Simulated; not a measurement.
# Sn4Zn4Ba2, a composed functional: a self-consistent calculation at fixed positions

Program: an electronic-structure code (development build), plane waves with its own PAW datasets. The cell is strained, with displaced atoms. It was generated, and needn't be a real material.

## Input

Lengths are in Å, energies in eV and positions fractional. Keys for the starting density, mixing and convergence are left out.

```yaml
crystal:
  lattice:
    - [4.705875, 0.079741, 0.010144]
    - [0.079741, 4.59811, -0.066318]
    - [0.024505, -0.160209, 11.061514]
  atoms:
    - { symbol: Sn, position: [0.000841, 0.495699, 0.86808] }
    - { symbol: Sn, position: [0.503574, 0.002908, 0.13842] }
    - { symbol: Zn, position: [0.997634, 0.52327, 0.617617] }
    - { symbol: Zn, position: [0.512687, 0.01935, 0.381256] }
    - { symbol: Ba, position: [0.013712, 0.521654, 0.251305] }
    - { symbol: Ba, position: [0.504241, 0.001263, 0.75368] }
    - { symbol: Sn, position: [0.011372, 0.985244, 0.494091] }
    - { symbol: Sn, position: [0.485127, 0.503539, 0.505209] }
    - { symbol: Zn, position: [0.009859, 0.014898, 0.002006] }
    - { symbol: Zn, position: [0.510772, 0.488225, 0.998941] }
kpoints:
  mp_grid: { grid: [4, 4, 2], shift: [0.5, 0.0, 0.0] }
magnetization:
  spin_polarized: false
scf:
  occupations: { method: fermi_dirac, width: 0.0561 }
  lower_state_search: "off"
hamiltonian:
  pseudopotentials: { kind: paw }
  xc:
    exchange: { pbe: { weight: 1.0, kappa: 0.831, mu: 0.1231 } }
    correlation: { pbe: { weight: 1.0, beta: 0.037 } }
basis:
  ecutwfc: 420
```

## Result

- Free energy: -48695.2774 eV per cell, -4869.5277 eV per atom (its zero depends on the PAW datasets)
- Energy extrapolated to zero smearing: -48695.2621 eV per cell
- Valence electrons: 124
- k-points at the start of the run: 16
- Spin: not polarised

Electrons near each atom are the smooth valence density's integral over a sphere (radii in Å: Sn 1.40, Zn 1.40, Ba 1.40). The spheres may overlap, only waves up to 11 Å⁻¹ are summed, and the values aren't ionic charges.

| Atom | Electrons |
|---|---|
| Sn 1 | 12.38 |
| Sn 2 | 12.38 |
| Zn 3 | 11.44 |
| Zn 4 | 11.46 |
| Ba 5 | 7.42 |
| Ba 6 | 7.41 |
| Sn 7 | 12.44 |
| Sn 8 | 12.44 |
| Zn 9 | 11.22 |
| Zn 10 | 11.23 |

Long-wave Fourier components of the smooth valence density, as its integral over the cell times exp(-iG·r), in electrons:

| h k l | d, Å | Re | Im |
|---|---|---|---|
| 0 0 1 | 11.058 | -2.77 | -0.55 |
| 0 0 2 | 5.529 | 29.3 | 0.55 |
| 1 0 0 | 4.704 | 0.05 | -0.95 |
| 0 1 0 | 4.595 | 0.03 | 0.08 |
| 1 0 1 | 4.336 | 0.07 | 18.2 |
| 1 0 -1 | 4.321 | 0.05 | -15.8 |
| 0 1 -1 | 4.287 | 0.80 | 15.4 |
| 0 1 1 | 4.200 | -0.99 | -22.1 |
| 0 0 3 | 3.686 | -4.97 | 0.82 |
| 1 0 2 | 3.592 | 0.55 | -0.09 |
| 0 1 -2 | 3.585 | -3.46 | -1.66 |
| 1 0 -2 | 3.574 | 1.27 | -2.23 |
| 0 1 2 | 3.484 | 1.48 | -0.13 |
| 1 1 0 | 3.345 | -7.81 | 3.67 |

This state isn't known to be the ground state.
